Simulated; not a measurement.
# NiTe6Sn, a composed functional: a self-consistent calculation at fixed positions

Program: an electronic-structure code (development build), plane waves with its own PAW datasets. The cell is a known structure type with other elements put in, then strained and with its atoms displaced. It was generated, and needn't be a real material.

## Input

Lengths are in Å, energies in eV and positions fractional. Keys for the starting density, mixing and convergence are left out.

```yaml
crystal:
  lattice:
    - [6.841428, 0.001456, -0.008515]
    - [-3.419453, 5.860777, 0.00506]
    - [-3.42817, 1.953964, 6.283464]
  atoms:
    - { symbol: Ni, position: [0.48284, 0.506476, 0.469218] }
    - { symbol: Te, position: [0.270313, 0.122032, 0.765] }
    - { symbol: Te, position: [0.876819, 0.378059, 0.717708] }
    - { symbol: Te, position: [0.628662, 0.758385, 0.741669] }
    - { symbol: Te, position: [0.770194, 0.893775, 0.258193] }
    - { symbol: Te, position: [0.135773, 0.649775, 0.24448] }
    - { symbol: Te, position: [0.355948, 0.229858, 0.22738] }
    - { symbol: Sn, position: [0.008954, 0.005268, 0.987394] }
kpoints:
  mp_grid: { grid: [3, 3, 3], shift: [0.0, 0.5, 0.0] }
magnetization:
  spin_polarized: false
scf:
  occupations: { method: fermi_dirac, width: 0.0106 }
  lower_state_search: "off"
hamiltonian:
  pseudopotentials: { kind: paw }
  xc: { exchange: r2scan, correlation: pbesol }
basis:
  ecutwfc: 500
```

## Result

- Free energy: -53918.0276 eV per cell, -6739.7534 eV per atom (its zero depends on the PAW datasets)
- Energy extrapolated to zero smearing: -53918.0254 eV per cell
- Valence electrons: 128
- k-points at the start of the run: 14
- Spin: not polarised

Electrons near each atom are the smooth valence density's integral over a sphere (radii in Å: Ni 1.38, Te 1.40, Sn 1.40). The spheres may overlap, only waves up to 11 Å⁻¹ are summed, and the values aren't ionic charges.

| Atom | Electrons |
|---|---|
| Ni 1 | 17.44 |
| Te 2 | 14.07 |
| Te 3 | 14.03 |
| Te 4 | 14.04 |
| Te 5 | 14.02 |
| Te 6 | 14.13 |
| Te 7 | 14.14 |
| Sn 8 | 12.77 |

Long-wave Fourier components of the smooth valence density, as its integral over the cell times exp(-iG·r), in electrons:

| h k l | d, Å | Re | Im |
|---|---|---|---|
| 0 0 1 | 6.279 | -4.94 | -2.43 |
| 1 -1 -1 | 5.641 | -1.35 | -2.30 |
| 1 0 0 | 5.636 | -3.89 | -3.97 |
| 0 1 0 | 5.596 | 0.17 | 0.92 |
| 1 0 -1 | 5.011 | 36.7 | -5.08 |
| 1 -1 0 | 5.000 | 35.8 | -0.20 |
| 0 1 1 | 4.977 | 39.4 | -1.91 |
| 1 -1 -2 | 3.687 | 16.1 | -7.77 |
| 1 0 1 | 3.679 | 10.9 | -3.57 |
| 0 1 -1 | 3.671 | 16.6 | -3.02 |
| 2 -1 -1 | 3.421 | -3.55 | 2.77 |
| 1 1 0 | 3.394 | -4.87 | 0.87 |
| 1 -2 -1 | 3.393 | -8.33 | 0.42 |
| 1 0 -2 | 3.180 | -7.06 | 4.27 |

This state isn't known to be the ground state.
